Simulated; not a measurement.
# PdCe7O16, r2SCAN +U: a self-consistent calculation at fixed positions

Program: an electronic-structure code (development build), plane waves with its own PAW datasets. The cell is a crystal's, with a point defect. It was generated, and needn't be a real material.

## Input

Lengths are in Å, energies in eV and positions fractional. Keys for the starting density, mixing and convergence are left out.

```yaml
crystal:
  lattice:
    - [0.0, 5.4101209, 5.4101209]
    - [5.4101209, 0.0, 5.4101209]
    - [5.4101209, 5.4101209, 0.0]
  atoms:
    - { symbol: Pd, position: [0.0, 0.0, 0.0], spin: 2.0 }
    - { symbol: Ce, position: [0.0, 0.0, 0.5] }
    - { symbol: Ce, position: [0.0, 0.5, 0.0] }
    - { symbol: Ce, position: [0.0, 0.5, 0.5] }
    - { symbol: Ce, position: [0.5, 0.0, 0.0] }
    - { symbol: Ce, position: [0.5, 0.0, 0.5] }
    - { symbol: Ce, position: [0.5, 0.5, 0.0] }
    - { symbol: Ce, position: [0.5, 0.5, 0.5] }
    - { symbol: O, position: [0.125, 0.125, 0.125] }
    - { symbol: O, position: [0.125, 0.125, 0.625] }
    - { symbol: O, position: [0.125, 0.625, 0.125] }
    - { symbol: O, position: [0.125, 0.625, 0.625] }
    - { symbol: O, position: [0.625, 0.125, 0.125] }
    - { symbol: O, position: [0.625, 0.125, 0.625] }
    - { symbol: O, position: [0.625, 0.625, 0.125] }
    - { symbol: O, position: [0.625, 0.625, 0.625] }
    - { symbol: O, position: [0.375, 0.375, 0.375] }
    - { symbol: O, position: [0.375, 0.375, 0.875] }
    - { symbol: O, position: [0.375, 0.875, 0.375] }
    - { symbol: O, position: [0.375, 0.875, 0.875] }
    - { symbol: O, position: [0.875, 0.375, 0.375] }
    - { symbol: O, position: [0.875, 0.375, 0.875] }
    - { symbol: O, position: [0.875, 0.875, 0.375] }
    - { symbol: O, position: [0.875, 0.875, 0.875] }
kpoints:
  mp_grid: { grid: [3, 3, 3], shift: [0.0, 0.0, 0.0] }
magnetization:
  spin_polarized: true
scf:
  occupations: { method: fermi_dirac, width: 0.0144 }
hamiltonian:
  pseudopotentials: { kind: paw }
  xc: r2scan
  hubbard:
    projectors: all-electron-ortho-atomic
    sites: [{ species: Pd, l: d, u_eff: 3.4 }]
basis:
  ecutwfc: 500
total_charge: -2
```

## Result

- Free energy: -62220.9147 eV per cell, -2592.5381 eV per atom (its zero depends on the PAW datasets)
- Energy extrapolated to zero smearing: -62220.9147 eV per cell
- Valence electrons: 200
- k-points at the start of the run: 14 (the crystal's symmetry wasn't imposed)
- Spin: collinear
- Total spin moment of the cell: about 2.0 μB

Electrons near each atom are the smooth valence density's integral over a sphere (radii in Å: Pd 1.40, Ce 1.40, O 0.95). The spheres may overlap, only waves up to 11 Å⁻¹ are summed, and the values aren't ionic charges. The spin moments are the program's own, from other spheres that don't overlap.

| Atom | Electrons | Spin moment, μB |
|---|---|---|
| Pd 1 | 16.84 | 1.41 |
| Ce 2 | 9.47 | 0.01 |
| Ce 3 | 9.47 | 0.01 |
| Ce 4 | 9.47 | 0.01 |
| Ce 5 | 9.47 | 0.00 |
| Ce 6 | 9.47 | 0.00 |
| Ce 7 | 9.47 | 0.00 |
| Ce 8 | 9.47 | 0.00 |
| O 9 | 5.71 | 0.07 |
| O 10 | 5.71 | 0.07 |
| O 11 | 5.71 | 0.07 |
| O 12 | 5.76 | 0.00 |
| O 13 | 5.71 | 0.01 |
| O 14 | 5.76 | 0.00 |
| O 15 | 5.76 | 0.00 |
| O 16 | 5.76 | 0.00 |
| O 17 | 5.76 | 0.00 |
| O 18 | 5.76 | 0.00 |
| O 19 | 5.76 | 0.00 |
| O 20 | 5.71 | 0.01 |
| O 21 | 5.76 | 0.00 |
| O 22 | 5.71 | 0.07 |
| O 23 | 5.71 | 0.07 |
| O 24 | 5.71 | 0.07 |

Eigenvalues of the Hubbard occupation matrices (spin up; spin down):

- Pd 1 4d: 0.98 0.98 0.98 0.99 0.99; 0.27 0.27 0.97 0.99 0.99

Long-wave Fourier components of the smooth valence density, as its integral over the cell times exp(-iG·r), in electrons:

| h k l | d, Å | Re | Im |
|---|---|---|---|
| 0 0 1 | 6.247 | 6.82 | 0.00 |
| 0 1 0 | 6.247 | 6.82 | 0.00 |
| 1 0 0 | 6.247 | 6.77 | 0.00 |
| 1 1 1 | 6.247 | 6.82 | 0.00 |
| 0 1 1 | 5.410 | 6.86 | 0.00 |
| 1 0 1 | 5.410 | 6.86 | 0.00 |
| 1 1 0 | 5.410 | 6.86 | 0.00 |
| 0 1 -1 | 3.825 | 7.10 | 0.00 |
| 1 0 -1 | 3.825 | 7.03 | 0.00 |
| 1 1 2 | 3.825 | 7.10 | 0.00 |
| 1 -1 0 | 3.825 | 7.03 | 0.00 |
| 1 2 1 | 3.825 | 7.10 | 0.00 |
| 2 1 1 | 3.825 | 7.03 | 0.00 |
| 0 1 2 | 3.262 | 7.02 | 0.00 |

This state isn't known to be the ground state. An open f shell has many self-consistent states, and a run often ends in a higher one.
